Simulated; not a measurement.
# Rh2Re4, a composed functional: a self-consistent calculation at fixed positions

Program: an electronic-structure code (development build), plane waves with its own PAW datasets. The cell is a known structure type with other elements put in, at an estimated volume. It was generated, and needn't be a real material.

## Input

Lengths are in Å, energies in eV and positions fractional. Keys for the starting density, mixing and convergence are left out.

```yaml
crystal:
  lattice:
    - [0.0, 4.396172, 4.396172]
    - [4.396172, 0.0, 4.396172]
    - [4.396172, 4.396172, 0.0]
  atoms:
    - { symbol: Rh, position: [0.0, 0.0, 0.0] }
    - { symbol: Rh, position: [0.25, 0.25, 0.25] }
    - { symbol: Re, position: [0.625, 0.625, 0.625] }
    - { symbol: Re, position: [0.125, 0.625, 0.625] }
    - { symbol: Re, position: [0.625, 0.625, 0.125] }
    - { symbol: Re, position: [0.625, 0.125, 0.625] }
kpoints:
  mp_grid: { grid: [4, 4, 4], shift: [0.0, 0.0, 0.0] }
magnetization:
  spin_polarized: false
scf:
  occupations: { method: gaussian, width: 0.0419 }
  lower_state_search: "off"
hamiltonian:
  pseudopotentials: { kind: paw }
  xc: { exchange: pbe, correlation: lyp }
basis:
  ecutwfc: 420
```

## Result

- Free energy: -56203.1933 eV per cell, -9367.1989 eV per atom (its zero depends on the PAW datasets)
- Energy extrapolated to zero smearing: -56203.1853 eV per cell
- Valence electrons: 94
- k-points at the start of the run: 8
- Spin: not polarised

Electrons near each atom are the smooth valence density's integral over a sphere (radii in Å: Rh 1.40, Re 1.40). The spheres may overlap, only waves up to 11 Å⁻¹ are summed, and the values aren't ionic charges.

| Atom | Electrons |
|---|---|
| Rh 1 | 15.55 |
| Rh 2 | 15.55 |
| Re 3 | 12.93 |
| Re 4 | 12.93 |
| Re 5 | 12.93 |
| Re 6 | 12.93 |

Long-wave Fourier components of the smooth valence density, as its integral over the cell times exp(-iG·r), in electrons:

| h k l | d, Å | Re | Im |
|---|---|---|---|
| 0 0 1 | 5.076 | -2.49 | 2.49 |
| 0 1 0 | 5.076 | -2.49 | 2.49 |
| 1 0 0 | 5.076 | -2.49 | 2.49 |
| 1 1 1 | 5.076 | -2.49 | -2.49 |
| 0 1 -1 | 3.109 | 22.1 | 0.00 |
| 1 0 -1 | 3.109 | 22.1 | 0.00 |
| 1 1 2 | 3.109 | 22.1 | 0.00 |
| 1 2 1 | 3.109 | 22.1 | 0.00 |
| 1 -1 0 | 3.109 | 22.1 | 0.00 |
| 2 1 1 | 3.109 | 22.1 | 0.00 |
| 0 1 2 | 2.651 | 19.3 | 19.3 |
| 0 2 1 | 2.651 | 19.3 | 19.3 |
| 1 0 2 | 2.651 | 19.3 | 19.3 |
| 1 1 -1 | 2.651 | 19.3 | -19.3 |

This state isn't known to be the ground state.
